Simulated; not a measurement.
# Cu4Bi4S8, PBE: a self-consistent calculation at fixed positions

Program: an electronic-structure code (development build), plane waves with its own PAW datasets. The cell is disordered. It was generated, and needn't be a real material.

## Input

Lengths are in Å, energies in eV and positions fractional. Keys for the starting density, mixing and convergence are left out.

```yaml
crystal:
  lattice:
    - [7.484555, -0.855736, -0.374681]
    - [0.379436, 6.229733, -0.078004]
    - [0.624215, -0.166115, 7.463271]
  atoms:
    - { symbol: Cu, position: [0.56378, 0.080478, 0.529156] }
    - { symbol: Cu, position: [0.779895, 0.395288, 0.319786] }
    - { symbol: Cu, position: [0.180647, 0.450414, 0.774217] }
    - { symbol: Cu, position: [0.745022, 0.848071, 0.236994] }
    - { symbol: Bi, position: [0.45548, 0.752197, 0.944452] }
    - { symbol: Bi, position: [0.335759, 0.412604, 0.399785] }
    - { symbol: Bi, position: [0.818742, 0.526044, 0.93608] }
    - { symbol: Bi, position: [0.027784, 0.119657, 0.033708] }
    - { symbol: S, position: [0.914534, 0.65224, 0.593741] }
    - { symbol: S, position: [0.032374, 0.127788, 0.41141] }
    - { symbol: S, position: [0.17624, 0.889561, 0.729102] }
    - { symbol: S, position: [0.867677, 0.041505, 0.702577] }
    - { symbol: S, position: [0.135198, 0.75604, 0.362458] }
    - { symbol: S, position: [0.35893, 0.011637, 0.234086] }
    - { symbol: S, position: [0.505296, 0.319496, 0.065552] }
    - { symbol: S, position: [0.582915, 0.657154, 0.595543] }
kpoints:
  mp_grid: { grid: [3, 3, 3], shift: [0.0, 0.0, 0.5] }
magnetization:
  spin_polarized: false
scf:
  occupations: { method: fermi_dirac }
  lower_state_search: "off"
hamiltonian:
  pseudopotentials: { kind: paw }
  xc: pbe
basis:
  ecutwfc: 420
```

## Result

- Free energy: -83295.0395 eV per cell, -5205.9400 eV per atom (its zero depends on the PAW datasets)
- Energy extrapolated to zero smearing: -83294.8916 eV per cell
- Valence electrons: 184
- k-points at the start of the run: 14
- Spin: not polarised

Electrons near each atom are the smooth valence density's integral over a sphere (radii in Å: Cu 1.40, Bi 1.40, S 1.32). The spheres may overlap, only waves up to 11 Å⁻¹ are summed, and the values aren't ionic charges.

| Atom | Electrons |
|---|---|
| Cu 1 | 18.06 |
| Cu 2 | 18.07 |
| Cu 3 | 18.13 |
| Cu 4 | 18.04 |
| Bi 5 | 12.69 |
| Bi 6 | 12.73 |
| Bi 7 | 12.75 |
| Bi 8 | 12.72 |
| S 9 | 5.17 |
| S 10 | 5.19 |
| S 11 | 5.13 |
| S 12 | 5.13 |
| S 13 | 5.20 |
| S 14 | 5.25 |
| S 15 | 5.16 |
| S 16 | 5.18 |

Long-wave Fourier components of the smooth valence density, as the integral over the cell of the density times exp(-iG·r), in electrons:

| h k l | d, Å | Re | Im |
|---|---|---|---|
| 1 0 0 | 7.528 | -1.27 | 16.8 |
| 0 0 1 | 7.484 | -7.77 | -12.0 |
| 0 1 0 | 6.231 | -9.44 | -4.37 |
| 1 0 1 | 5.401 | 43.1 | 2.88 |
| 1 0 -1 | 5.219 | -14.9 | -9.25 |
| 1 -1 0 | 4.926 | -0.62 | 14.5 |
| 0 1 -1 | 4.855 | -1.79 | 24.5 |
| 0 1 1 | 4.724 | -10.7 | 0.71 |
| 1 1 0 | 4.683 | -16.5 | 0.01 |
| 1 -1 1 | 4.201 | -0.06 | -2.79 |
| 1 -1 -1 | 4.033 | 29.9 | 20.1 |
| 1 1 1 | 3.971 | -1.58 | -36.1 |
| 1 1 -1 | 3.969 | 13.9 | -26.0 |
| 2 0 0 | 3.764 | -16.8 | -2.05 |

This state isn't known to be the ground state.
